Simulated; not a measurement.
# Y2B2N8, a composed functional: a self-consistent calculation at fixed positions

Program: an electronic-structure code (development build), plane waves with its own PAW datasets. The cell is a known structure type with other elements put in, at an estimated volume. It was generated, and needn't be a real material.

## Input

Lengths are in Å, energies in eV and positions fractional. Keys for the starting density, mixing and convergence are left out.

```yaml
crystal:
  lattice:
    - [-3.511694, 3.511694, 3.086558]
    - [3.511694, -3.511694, 3.086558]
    - [3.511694, 3.511694, -3.086558]
  atoms:
    - { symbol: "Y", position: [0.0, 0.0, 0.0] }
    - { symbol: "Y", position: [0.75, 0.25, 0.5] }
    - { symbol: B, position: [0.5, 0.5, 0.0] }
    - { symbol: B, position: [0.25, 0.75, 0.5] }
    - { symbol: "N", position: [0.514, 0.332, 0.182] }
    - { symbol: "N", position: [0.082, 0.4, 0.318] }
    - { symbol: "N", position: [0.15, 0.332, 0.818] }
    - { symbol: "N", position: [0.082, 0.764, 0.682] }
    - { symbol: "N", position: [0.236, 0.918, 0.318] }
    - { symbol: "N", position: [0.668, 0.486, 0.818] }
    - { symbol: "N", position: [0.6, 0.918, 0.682] }
    - { symbol: "N", position: [0.668, 0.85, 0.182] }
kpoints:
  mp_grid: { grid: [4, 4, 4], shift: [0.5, 0.5, 0.5] }
magnetization:
  spin_polarized: false
scf:
  occupations: { method: cold, width: 0.0731 }
  lower_state_search: "off"
hamiltonian:
  pseudopotentials: { kind: paw }
  xc: { exchange: r2scan, correlation: pbesol }
basis:
  ecutwfc: 500
```

## Result

- Free energy: -11124.0476 eV per cell, -927.0040 eV per atom (its zero depends on the PAW datasets)
- Energy extrapolated to zero smearing: -11124.0426 eV per cell
- Valence electrons: 68
- k-points at the start of the run: 11
- Spin: not polarised

Electrons near each atom are the smooth valence density's integral over a sphere (radii in Å: Y 1.40, B 1.15, N 1.02). The spheres may overlap, only waves up to 11 Å⁻¹ are summed, and the values aren't ionic charges.

| Atom | Electrons |
|---|---|
| Y 1 | 9.13 |
| Y 2 | 9.13 |
| B 3 | 3.55 |
| B 4 | 3.55 |
| N 5 | 4.61 |
| N 6 | 4.61 |
| N 7 | 4.61 |
| N 8 | 4.61 |
| N 9 | 4.61 |
| N 10 | 4.61 |
| N 11 | 4.61 |
| N 12 | 4.61 |

Long-wave Fourier components of the smooth valence density, as its integral over the cell times exp(-iG·r), in electrons:

| h k l | d, Å | Re | Im |
|---|---|---|---|
| 0 1 0 | 4.637 | 4.12 | -4.12 |
| 0 1 -1 | 4.637 | 4.12 | 4.12 |
| 1 0 0 | 4.637 | 4.12 | 4.12 |
| 1 0 -1 | 4.637 | 4.12 | -4.12 |
| 1 -1 1 | 3.512 | 20.5 | 0.00 |
| 1 -1 -1 | 3.512 | 20.5 | 0.00 |
| 0 1 1 | 2.799 | -1.29 | -1.29 |
| 0 1 -2 | 2.799 | -1.29 | 1.29 |
| 1 0 1 | 2.799 | -1.29 | 1.29 |
| 1 0 -2 | 2.799 | -1.29 | -1.29 |
| 1 -2 0 | 2.799 | -1.29 | 1.29 |
| 1 -2 1 | 2.799 | -1.29 | -1.29 |
| 2 -1 0 | 2.799 | -1.29 | 1.29 |
| 2 -1 -1 | 2.799 | -1.29 | -1.29 |

This state isn't known to be the ground state.
